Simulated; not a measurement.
# Ba2Ca3O8, PBE: a self-consistent calculation at fixed positions

Program: an electronic-structure code (development build), plane waves with its own PAW datasets. The system is an isolated atom, molecule or cluster in a periodic box.

## Input

Lengths are in Å, energies in eV and positions fractional. Keys for the starting density, mixing and convergence are left out.

```yaml
crystal:
  lattice:
    - [15.996592, 0.0, 0.0]
    - [0.0, 15.66627, 0.0]
    - [0.0, 0.0, 14.970037]
  atoms:
    - { symbol: Ba, position: [0.531612411, 0.484364162, 0.515435736] }
    - { symbol: Ca, position: [0.318451829, 0.490394312, 0.508320192] }
    - { symbol: O, position: [0.395289566, 0.390441097, 0.553044956] }
    - { symbol: Ca, position: [0.61130265, 0.674833629, 0.453285956] }
    - { symbol: O, position: [0.533775999, 0.596882984, 0.36653757] }
    - { symbol: O, position: [0.392942058, 0.570723124, 0.58925289] }
    - { symbol: O, position: [0.401118816, 0.503178772, 0.400156664] }
    - { symbol: O, position: [0.532726458, 0.660912432, 0.551936466] }
    - { symbol: O, position: [0.681548171, 0.577615599, 0.484681249] }
    - { symbol: Ba, position: [0.675742317, 0.65070778, 0.659710649] }
    - { symbol: Ca, position: [0.609684917, 0.325166371, 0.38908119] }
    - { symbol: O, position: [0.678460053, 0.405883825, 0.461938719] }
    - { symbol: O, position: [0.535724914, 0.425758048, 0.340289351] }
kpoints:
  mp_grid: { grid: [1, 1, 1], shift: [0.0, 0.0, 0.0] }
magnetization:
  spin_polarized: false
scf:
  occupations: { method: fermi_dirac }
  lower_state_search: "off"
hamiltonian:
  pseudopotentials: { kind: paw }
  xc: pbe
basis:
  ecutwfc: 420
```

## Result

- Free energy: -21874.9711 eV per cell, -1682.6901 eV per atom (its zero depends on the PAW datasets)
- Energy extrapolated to zero smearing: -21874.5580 eV per cell
- Valence electrons: 98
- k-points at the start of the run: 1
- Spin: not polarised

Electrons near each atom are the smooth valence density's integral over a sphere (radii in Å: Ba 1.40, Ca 1.40, O 0.95). The spheres may overlap, only waves up to 11 Å⁻¹ are summed, and the values aren't ionic charges.

| Atom | Electrons |
|---|---|
| Ba 1 | 7.39 |
| Ca 2 | 8.90 |
| O 3 | 5.41 |
| Ca 4 | 9.28 |
| O 5 | 5.29 |
| O 6 | 5.35 |
| O 7 | 5.33 |
| O 8 | 5.49 |
| O 9 | 5.48 |
| Ba 10 | 7.32 |
| Ca 11 | 8.86 |
| O 12 | 5.44 |
| O 13 | 5.35 |

Long-wave Fourier components of the smooth valence density, as its integral over the cell times exp(-iG·r), in electrons:

| h k l | d, Å | Re | Im |
|---|---|---|---|
| 1 0 0 | 15.997 | -69.9 | 17.1 |
| 0 1 0 | 15.666 | -73.7 | 10.2 |
| 0 0 1 | 14.970 | -81.1 | -8.01 |
| 1 1 0 | 11.193 | 44.4 | -12.9 |
| 1 -1 0 | 11.193 | 60.3 | 0.77 |
| 1 0 1 | 10.930 | 61.5 | -2.52 |
| 1 0 -1 | 10.930 | 53.2 | -21.2 |
| 0 1 1 | 10.823 | 51.3 | -1.32 |
| 0 1 -1 | 10.823 | 72.0 | -14.6 |
| 1 1 1 | 8.964 | -33.8 | -4.93 |
| 1 1 -1 | 8.964 | -40.0 | 24.4 |
| 1 -1 1 | 8.964 | -58.4 | -2.63 |
| 1 -1 -1 | 8.964 | -40.0 | -2.60 |
| 2 0 0 | 7.998 | 13.9 | -18.9 |

This state isn't known to be the ground state.
